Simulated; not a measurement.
# La4Bi4, a composed functional: a self-consistent calculation at fixed positions

Program: an electronic-structure code (development build), plane waves with its own PAW datasets. The cell is a known structure type with other elements put in, at an estimated volume, with no exact symmetry. It was generated, and needn't be a real material.

## Input

Lengths are in Å, energies in eV and positions fractional. Keys for the starting density, mixing and convergence are left out.

```yaml
crystal:
  lattice:
    - [-3.27252534, 0.03916255, 3.21190055]
    - [3.26412587, -6.47608287, 3.12517697]
    - [3.54014963, 6.83043074, 3.55784895]
  atoms:
    - { symbol: La, position: [0.035412, 0.982755, 0.971062] }
    - { symbol: La, position: [0.961795, 0.494022, 0.513109] }
    - { symbol: La, position: [0.492934, 0.011494, 0.497022] }
    - { symbol: La, position: [0.537888, 0.49499, 0.991958] }
    - { symbol: Bi, position: [0.004635, 0.219537, 0.742701] }
    - { symbol: Bi, position: [0.017933, 0.719041, 0.243317] }
    - { symbol: Bi, position: [0.516067, 0.213944, 0.248074] }
    - { symbol: Bi, position: [0.55583, 0.735364, 0.74014] }
kpoints:
  mp_grid: { grid: [3, 2, 1], shift: [0, 0, 0] }
magnetization:
  spin_polarized: false
scf:
  occupations: { method: fermi_dirac, width: 0.031 }
hamiltonian:
  pseudopotentials: { kind: paw }
  xc: { preset: r2scan0, exx: 0.154 }
basis:
  ecutwfc: 500
```

## Result

The hybrid ran on the mesh above. Its free energy and density were then corrected to a 4×3×3 mesh, by adding the change that an r2SCAN run showed between the two meshes.

- Free energy: -74706.6340 eV per cell, -9338.3293 eV per atom (its zero depends on the PAW datasets)
- Valence electrons: 104
- k-points at the start of the run: 4
- Spin: not polarised

Electrons near each atom are the smooth valence density's integral over a sphere (radii in Å: La 1.40, Bi 1.40). The spheres may overlap, only waves up to 11 Å⁻¹ are summed, and the values aren't ionic charges.

| Atom | Electrons |
|---|---|
| La 1 | 8.11 |
| La 2 | 8.13 |
| La 3 | 8.14 |
| La 4 | 8.09 |
| Bi 5 | 13.15 |
| Bi 6 | 13.05 |
| Bi 7 | 13.07 |
| Bi 8 | 13.16 |

Long-wave Fourier components of the smooth valence density, as its integral over the cell times exp(-iG·r), in electrons:

| h k l | d, Å | Re | Im |
|---|---|---|---|
| 0 0 1 | 8.024 | -0.88 | 2.62 |
| 0 1 0 | 7.474 | 1.68 | -0.02 |
| 0 1 -1 | 6.639 | -0.07 | 0.64 |
| 0 1 1 | 4.758 | -0.45 | 2.40 |
| 1 0 0 | 4.584 | 0.51 | 4.84 |
| 0 1 -2 | 4.133 | -2.44 | -3.22 |
| 0 0 2 | 4.012 | -18.5 | -1.42 |
| 1 0 -1 | 3.990 | 3.89 | -3.25 |
| 1 0 1 | 3.971 | -2.75 | 0.72 |
| 1 -1 0 | 3.952 | -0.14 | -5.47 |
| 0 2 -1 | 3.903 | 3.31 | 1.27 |
| 1 1 0 | 3.864 | -3.02 | -2.88 |
| 1 -1 1 | 3.804 | -16.4 | 10.6 |
| 1 1 -1 | 3.741 | -17.8 | -0.85 |

This state isn't known to be the ground state.
